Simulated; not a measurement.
# Pr3Mg3Dy3, a composed functional +U: a self-consistent calculation at fixed positions

Program: an electronic-structure code (development build), plane waves with its own PAW datasets. The cell is a known structure type with other elements put in, at an estimated volume. It was generated, and needn't be a real material.

## Input

Lengths are in Å, energies in eV and positions fractional. Keys for the starting density, mixing and convergence are left out.

```yaml
crystal:
  lattice:
    - [8.048747, 0.0, 0.0]
    - [-4.024373, 6.970424, 0.0]
    - [0.0, 0.0, 4.414754]
  atoms:
    - { symbol: Pr, position: [0.5862, 0.0, 0.0] }
    - { symbol: Pr, position: [0.4138, 0.4138, 0.0] }
    - { symbol: Pr, position: [0.0, 0.5862, 0.0] }
    - { symbol: Mg, position: [0.2391, 0.0, 0.5] }
    - { symbol: Mg, position: [0.7609, 0.7609, 0.5] }
    - { symbol: Mg, position: [0.0, 0.2391, 0.5] }
    - { symbol: Dy, position: [0.0, 0.0, 0.0] }
    - { symbol: Dy, position: [0.6667, 0.3333, 0.5] }
    - { symbol: Dy, position: [0.3333, 0.6667, 0.5] }
kpoints:
  mp_grid: { grid: [3, 3, 4], shift: [0.0, 0.0, 0.5] }
magnetization:
  spin_polarized: false
scf:
  occupations: { method: gaussian, width: 0.0957 }
hamiltonian:
  pseudopotentials: { kind: paw }
  xc: { exchange: { b88: 0.79, rpw86: 0.21 }, correlation: pbe }
  hubbard:
    projectors: atomic
    sites:
      - { species: Dy, l: f, u_eff: 6.25 }
      - { species: Pr, l: f, u_eff: 6.32 }
basis:
  ecutwfc: 420
```

## Result

- Free energy: -58590.8743 eV per cell, -6510.0971 eV per atom (its zero depends on the PAW datasets)
- Energy extrapolated to zero smearing: -58590.8404 eV per cell
- Valence electrons: 129
- k-points at the start of the run: 8
- Spin: not polarised

Electrons near each atom are the smooth valence density's integral over a sphere (radii in Å: Pr 1.40, Mg 1.40, Dy 1.40). The spheres may overlap, only waves up to 11 Å⁻¹ are summed, and the values aren't ionic charges.

| Atom | Electrons |
|---|---|
| Pr 1 | 10.45 |
| Pr 2 | 10.45 |
| Pr 3 | 10.45 |
| Mg 4 | 9.03 |
| Mg 5 | 9.03 |
| Mg 6 | 9.03 |
| Dy 7 | 18.13 |
| Dy 8 | 18.12 |
| Dy 9 | 18.12 |

Eigenvalues of the Hubbard occupation matrices (for one spin):

- Pr 1 4f: 0.00 0.00 0.00 0.00 0.00 0.00 1.00
- Pr 2 4f: 0.00 0.00 0.00 0.00 0.00 0.00 1.00
- Pr 3 4f: 0.00 0.00 0.00 0.00 0.00 0.00 1.00
- Dy 7 4f: 0.00 0.00 0.98 0.99 0.99 0.99 0.99
- Dy 8 4f: 0.00 0.00 0.98 0.98 0.99 0.99 0.99
- Dy 9 4f: 0.00 0.00 0.98 0.98 0.99 0.99 0.99

Long-wave Fourier components of the smooth valence density, as its integral over the cell times exp(-iG·r), in electrons:

| h k l | d, Å | Re | Im |
|---|---|---|---|
| 1 0 0 | 6.970 | 2.71 | 0.00 |
| 0 1 0 | 6.970 | 2.71 | 0.00 |
| 1 -1 0 | 6.970 | 2.69 | 0.00 |
| 0 0 1 | 4.415 | -15.3 | 0.00 |
| 1 1 0 | 4.024 | 28.8 | -0.10 |
| 1 -2 0 | 4.024 | 28.8 | -0.10 |
| 2 -1 0 | 4.024 | 28.8 | 0.10 |
| 0 1 1 | 3.730 | 15.0 | 0.00 |
| 0 1 -1 | 3.730 | 15.0 | 0.00 |
| 1 0 1 | 3.730 | 15.0 | 0.00 |
| 1 0 -1 | 3.730 | 15.0 | 0.00 |
| 1 -1 1 | 3.730 | 15.0 | 0.00 |
| 1 -1 -1 | 3.730 | 15.0 | 0.00 |
| 2 0 0 | 3.485 | 5.54 | -0.01 |

This state isn't known to be the ground state.
